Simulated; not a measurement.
# Ag3S6Ge2, RPBE: a self-consistent calculation at fixed positions

Program: an electronic-structure code (development build), plane waves with its own PAW datasets. The cell is a crystal's, with a point defect. It was generated, and needn't be a real material.

## Input

Lengths are in Å, energies in eV and positions fractional. Keys for the starting density, mixing and convergence are left out.

```yaml
crystal:
  lattice:
    - [5.690132, 3.521213, -0.00464]
    - [5.705217, -3.546338, 0.053878]
    - [-0.026492, 0.052442, -6.109971]
  atoms:
    - { symbol: Ag, position: [0.991805, 0.704451, 0.53781] }
    - { symbol: Ag, position: [0.715298, 0.970091, 0.999882] }
    - { symbol: Ag, position: [0.365, 0.97591, 0.562731] }
    - { symbol: S, position: [0.278604, 0.739023, 0.702898] }
    - { symbol: S, position: [0.707087, 0.330148, 0.182503] }
    - { symbol: S, position: [0.016565, 0.300028, 0.57585] }
    - { symbol: S, position: [0.046228, 0.673561, 0.072749] }
    - { symbol: S, position: [0.606409, 0.0833, 0.574967] }
    - { symbol: S, position: [0.328119, 0.93976, 0.096389] }
    - { symbol: Ge, position: [0.39815, 0.567488, 0.069302] }
    - { symbol: Ge, position: [0.576944, 0.426363, 0.51168] }
kpoints:
  mp_grid: { grid: [3, 3, 3], shift: [0.0, 0.5, 0.0] }
magnetization:
  spin_polarized: false
scf:
  occupations: { method: cold, width: 0.0331 }
  lower_state_search: "off"
hamiltonian:
  pseudopotentials: { kind: paw }
  xc: rpbe
basis:
  ecutwfc: 420
```

## Result

- Free energy: -36825.6031 eV per cell, -3347.7821 eV per atom (its zero depends on the PAW datasets)
- Energy extrapolated to zero smearing: -36825.6028 eV per cell
- Valence electrons: 121
- k-points at the start of the run: 14
- Spin: not polarised

Electrons near each atom are the smooth valence density's integral over a sphere (radii in Å: Ag 1.40, S 1.32, Ge 1.40). The spheres may overlap, only waves up to 11 Å⁻¹ are summed, and the values aren't ionic charges.

| Atom | Electrons |
|---|---|
| Ag 1 | 18.04 |
| Ag 2 | 18.05 |
| Ag 3 | 18.70 |
| S 4 | 5.67 |
| S 5 | 5.52 |
| S 6 | 5.19 |
| S 7 | 5.48 |
| S 8 | 5.72 |
| S 9 | 5.19 |
| Ge 10 | 13.37 |
| Ge 11 | 13.07 |

Long-wave Fourier components of the smooth valence density, as its integral over the cell times exp(-iG·r), in electrons:

| h k l | d, Å | Re | Im |
|---|---|---|---|
| 0 0 1 | 6.109 | -16.0 | 5.90 |
| 0 1 0 | 6.017 | 8.55 | 21.1 |
| 1 0 0 | 5.994 | -17.4 | -0.25 |
| 1 1 0 | 5.697 | 7.04 | 17.7 |
| 0 1 -1 | 4.328 | 8.58 | -6.73 |
| 1 0 1 | 4.300 | -1.44 | 13.2 |
| 1 0 -1 | 4.258 | -10.8 | 7.42 |
| 0 1 1 | 4.247 | 0.96 | 12.2 |
| 1 1 -1 | 4.185 | 5.67 | 22.7 |
| 1 1 1 | 4.149 | 8.77 | 5.34 |
| 1 -1 0 | 3.533 | -17.8 | -10.1 |
| 1 2 0 | 3.352 | -48.5 | -10.1 |
| 2 1 0 | 3.340 | -41.0 | 14.2 |
| 1 -1 1 | 3.081 | 14.1 | 35.0 |

This state isn't known to be the ground state.
